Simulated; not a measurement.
# Ba2Si12, PBE: a self-consistent calculation at fixed positions

Program: an electronic-structure code (development build), plane waves with its own PAW datasets. The cell is strained, with displaced atoms. It was generated, and needn't be a real material.

## Input

Lengths are in Å, energies in eV and positions fractional. Keys for the starting density, mixing and convergence are left out.

```yaml
crystal:
  lattice:
    - [4.486647, -0.013433, -0.086945]
    - [2.258871, -5.275622, -0.140023]
    - [0.232235, -0.222817, -12.289135]
  atoms:
    - { symbol: Ba, position: [0.238854, 0.46561, 0.762524] }
    - { symbol: Ba, position: [0.755014, 0.522988, 0.264101] }
    - { symbol: Si, position: [0.243447, 0.503892, 0.463219] }
    - { symbol: Si, position: [0.748549, 0.482229, 0.9592] }
    - { symbol: Si, position: [0.766094, 0.471579, 0.536644] }
    - { symbol: Si, position: [0.255853, 0.501805, 0.04428] }
    - { symbol: Si, position: [0.568238, 0.892886, 0.644703] }
    - { symbol: Si, position: [0.411109, 0.108296, 0.140166] }
    - { symbol: Si, position: [0.47093, 0.142307, 0.365448] }
    - { symbol: Si, position: [0.524055, 0.891706, 0.843283] }
    - { symbol: Si, position: [0.011389, 0.957769, 0.401656] }
    - { symbol: Si, position: [0.983103, 0.042148, 0.896227] }
    - { symbol: Si, position: [0.94671, 0.053391, 0.583925] }
    - { symbol: Si, position: [0.994622, 0.97174, 0.116595] }
kpoints:
  mp_grid: { grid: [5, 4, 2], shift: [0.5, 0.0, 0.5] }
magnetization:
  spin_polarized: false
scf:
  occupations: { method: fermi_dirac }
  lower_state_search: "off"
hamiltonian:
  pseudopotentials: { kind: paw }
  xc: pbe
basis:
  ecutwfc: 420
```

## Result

- Free energy: -19528.5537 eV per cell, -1394.8967 eV per atom (its zero depends on the PAW datasets)
- Energy extrapolated to zero smearing: -19528.4672 eV per cell
- Valence electrons: 68
- k-points at the start of the run: 20
- Spin: not polarised

Electrons near each atom are the smooth valence density's integral over a sphere (radii in Å: Ba 1.40, Si 1.40). The spheres may overlap, only waves up to 11 Å⁻¹ are summed, and the values aren't ionic charges.

| Atom | Electrons |
|---|---|
| Ba 1 | 7.43 |
| Ba 2 | 7.43 |
| Si 3 | 3.53 |
| Si 4 | 3.34 |
| Si 5 | 3.48 |
| Si 6 | 3.35 |
| Si 7 | 3.34 |
| Si 8 | 3.42 |
| Si 9 | 3.45 |
| Si 10 | 3.43 |
| Si 11 | 3.48 |
| Si 12 | 3.29 |
| Si 13 | 3.55 |
| Si 14 | 3.27 |

Long-wave Fourier components of the smooth valence density, as its integral over the cell times exp(-iG·r), in electrons:

| h k l | d, Å | Re | Im |
|---|---|---|---|
| 0 0 1 | 12.276 | -1.01 | -0.21 |
| 0 0 2 | 6.138 | -3.45 | 2.42 |
| 0 1 0 | 5.266 | -5.60 | -2.00 |
| 0 1 1 | 4.905 | -1.41 | 0.41 |
| 0 1 -1 | 4.777 | 1.18 | -0.13 |
| 1 1 0 | 4.133 | -1.33 | 0.47 |
| 1 0 0 | 4.119 | 1.14 | 0.50 |
| 0 0 3 | 4.092 | -1.80 | -0.75 |
| 0 1 2 | 4.071 | 4.26 | -2.67 |
| 1 1 1 | 3.977 | -5.29 | -1.38 |
| 1 0 1 | 3.929 | 5.58 | -2.21 |
| 0 1 -2 | 3.927 | 3.85 | 1.22 |
| 1 0 -1 | 3.880 | -6.16 | -1.46 |
| 1 1 -1 | 3.860 | 4.77 | 0.64 |

This state isn't known to be the ground state.
